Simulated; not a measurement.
# HgSnCu2S4, r2SCAN: a self-consistent calculation at fixed positions

Program: an electronic-structure code (development build), plane waves with its own PAW datasets. The cell is strained, with displaced atoms. It was generated, and needn't be a real material.

## Input

Lengths are in Å, energies in eV and positions fractional. Keys for the starting density, mixing and convergence are left out.

```yaml
crystal:
  lattice:
    - [0.044154, 5.689341, -0.027776]
    - [5.64084, 0.044154, -0.045691]
    - [2.886961, 2.893779, -5.427989]
  atoms:
    - { symbol: Hg, position: [0.012232, 0.008188, 0.03032] }
    - { symbol: Sn, position: [0.491163, 0.423953, 0.058639] }
    - { symbol: Cu, position: [0.252858, 0.728162, 0.534869] }
    - { symbol: Cu, position: [0.745437, 0.266274, 0.523998] }
    - { symbol: S, position: [0.588719, 0.590263, 0.249959] }
    - { symbol: S, position: [0.418658, 0.891463, 0.726503] }
    - { symbol: S, position: [0.094604, 0.124749, 0.291012] }
    - { symbol: S, position: [0.877806, 0.379006, 0.7533] }
kpoints:
  mp_grid: { grid: [4, 4, 4], shift: [0.0, 0.0, 0.5] }
magnetization:
  spin_polarized: false
scf:
  occupations: { method: fermi_dirac, width: 0.0147 }
  lower_state_search: "off"
hamiltonian:
  pseudopotentials: { kind: paw }
  xc: r2scan
basis:
  ecutwfc: 500
```

## Result

- Free energy: -36753.6172 eV per cell, -4594.2022 eV per atom (its zero depends on the PAW datasets)
- Energy extrapolated to zero smearing: -36753.6172 eV per cell
- Valence electrons: 96
- k-points at the start of the run: 32
- Spin: not polarised

Electrons near each atom are the smooth valence density's integral over a sphere (radii in Å: Hg 1.40, Sn 1.40, Cu 1.40, S 1.32). The spheres may overlap, only waves up to 11 Å⁻¹ are summed, and the values aren't ionic charges.

| Atom | Electrons |
|---|---|
| Hg 1 | 18.61 |
| Sn 2 | 12.58 |
| Cu 3 | 18.44 |
| Cu 4 | 18.64 |
| S 5 | 5.57 |
| S 6 | 5.31 |
| S 7 | 5.56 |
| S 8 | 5.47 |

Long-wave Fourier components of the smooth valence density, as its integral over the cell times exp(-iG·r), in electrons:

| h k l | d, Å | Re | Im |
|---|---|---|---|
| 0 0 1 | 5.391 | -8.52 | -0.74 |
| 1 0 1 | 5.051 | 6.16 | -0.73 |
| 0 1 1 | 5.031 | 6.24 | -4.32 |
| 1 0 0 | 5.011 | 3.91 | -1.12 |
| 0 1 0 | 4.964 | 2.31 | -6.88 |
| 1 1 1 | 4.036 | -7.62 | -0.45 |
| 1 -1 0 | 3.974 | -8.07 | -2.66 |
| 1 1 2 | 3.260 | 48.5 | -6.99 |
| 1 -1 -1 | 3.206 | 50.4 | 18.1 |
| 1 1 0 | 3.203 | 50.8 | -7.85 |
| 1 -1 1 | 3.192 | 47.4 | -26.2 |
| 0 1 2 | 3.053 | 4.31 | -2.00 |
| 1 0 2 | 3.052 | 3.42 | 1.66 |
| 1 0 -1 | 3.025 | 5.30 | -1.09 |

This state isn't known to be the ground state.
